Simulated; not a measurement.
# Ag4Ho4, r2SCAN +U: a self-consistent calculation at fixed positions

Program: an electronic-structure code (development build), plane waves with its own PAW datasets. The cell is strained, with displaced atoms. It was generated, and needn't be a real material.

## Input

Lengths are in Å, energies in eV and positions fractional. Keys for the starting density, mixing and convergence are left out.

```yaml
crystal:
  lattice:
    - [3.56088, 0.008069, -3.556914]
    - [0.011797, 7.119558, -0.004341]
    - [3.557981, 0.003728, 3.554015]
  atoms:
    - { symbol: Ag, position: [0.001617, 0.010955, 0.040275] }
    - { symbol: Ag, position: [0.988601, 0.471834, 0.008314] }
    - { symbol: Ag, position: [0.501773, 0.986219, 0.508678] }
    - { symbol: Ag, position: [0.51125, 0.492379, 0.44923] }
    - { symbol: Ho, position: [0.982192, 0.242725, 0.46201], spin: 4.0 }
    - { symbol: Ho, position: [0.059975, 0.752305, 0.496871], spin: 4.0 }
    - { symbol: Ho, position: [0.467275, 0.224632, 0.970272], spin: 4.0 }
    - { symbol: Ho, position: [0.503991, 0.719465, 0.055042], spin: 4.0 }
kpoints:
  mp_grid: { grid: [4, 3, 4], shift: [0.5, 0.5, 0.5] }
magnetization:
  spin_polarized: true
scf:
  occupations: { method: cold, width: 0.1391 }
hamiltonian:
  pseudopotentials: { kind: paw }
  xc: r2scan
  hubbard:
    projectors: all-electron-ortho-atomic
    sites: [{ species: Ho, l: f, u_eff: 2.3 }]
basis:
  ecutwfc: 500
```

## Result

- Free energy: -75744.4188 eV per cell, -9468.0523 eV per atom (its zero depends on the PAW datasets)
- Energy extrapolated to zero smearing: -75744.4164 eV per cell
- Valence electrons: 160
- k-points at the start of the run: 24
- Spin: collinear
- Total spin moment of the cell: about 16.6 μB

Electrons near each atom are the smooth valence density's integral over a sphere (radii in Å: Ag 1.40, Ho 1.40). The spheres may overlap, only waves up to 11 Å⁻¹ are summed, and the values aren't ionic charges. The spin moments are the program's own, from other spheres that don't overlap.

| Atom | Electrons | Spin moment, μB |
|---|---|---|
| Ag 1 | 18.26 | 0.00 |
| Ag 2 | 18.22 | 0.00 |
| Ag 3 | 18.25 | 0.00 |
| Ag 4 | 18.29 | 0.00 |
| Ho 5 | 18.81 | 4.03 |
| Ho 6 | 18.77 | 4.04 |
| Ho 7 | 18.77 | 4.04 |
| Ho 8 | 18.83 | 4.02 |

Long-wave Fourier components of the smooth valence density, as the integral over the cell of the density times exp(-iG·r), in electrons:

| h k l | d, Å | Re | Im |
|---|---|---|---|
| 0 1 0 | 7.120 | 0.72 | -3.71 |
| 1 0 0 | 5.033 | -0.95 | -5.25 |
| 0 0 1 | 5.029 | -0.52 | -16.3 |
| 1 1 0 | 4.116 | 6.01 | -8.30 |
| 0 1 1 | 4.110 | 1.80 | -1.62 |
| 0 1 -1 | 4.105 | -6.38 | -9.41 |
| 1 -1 0 | 4.104 | -2.54 | 2.84 |
| 0 2 0 | 3.560 | -2.26 | -4.42 |
| 1 0 1 | 3.559 | 0.12 | -1.08 |
| 1 0 -1 | 3.555 | -2.46 | 3.06 |
| 1 1 1 | 3.188 | -20.0 | -12.4 |
| 1 1 -1 | 3.182 | 0.97 | 7.25 |
| 1 -1 1 | 3.179 | 19.4 | -7.07 |
| 1 -1 -1 | 3.179 | -0.32 | 8.97 |

This state isn't known to be the ground state. An open f shell has many self-consistent states, and a run often ends in a higher one.
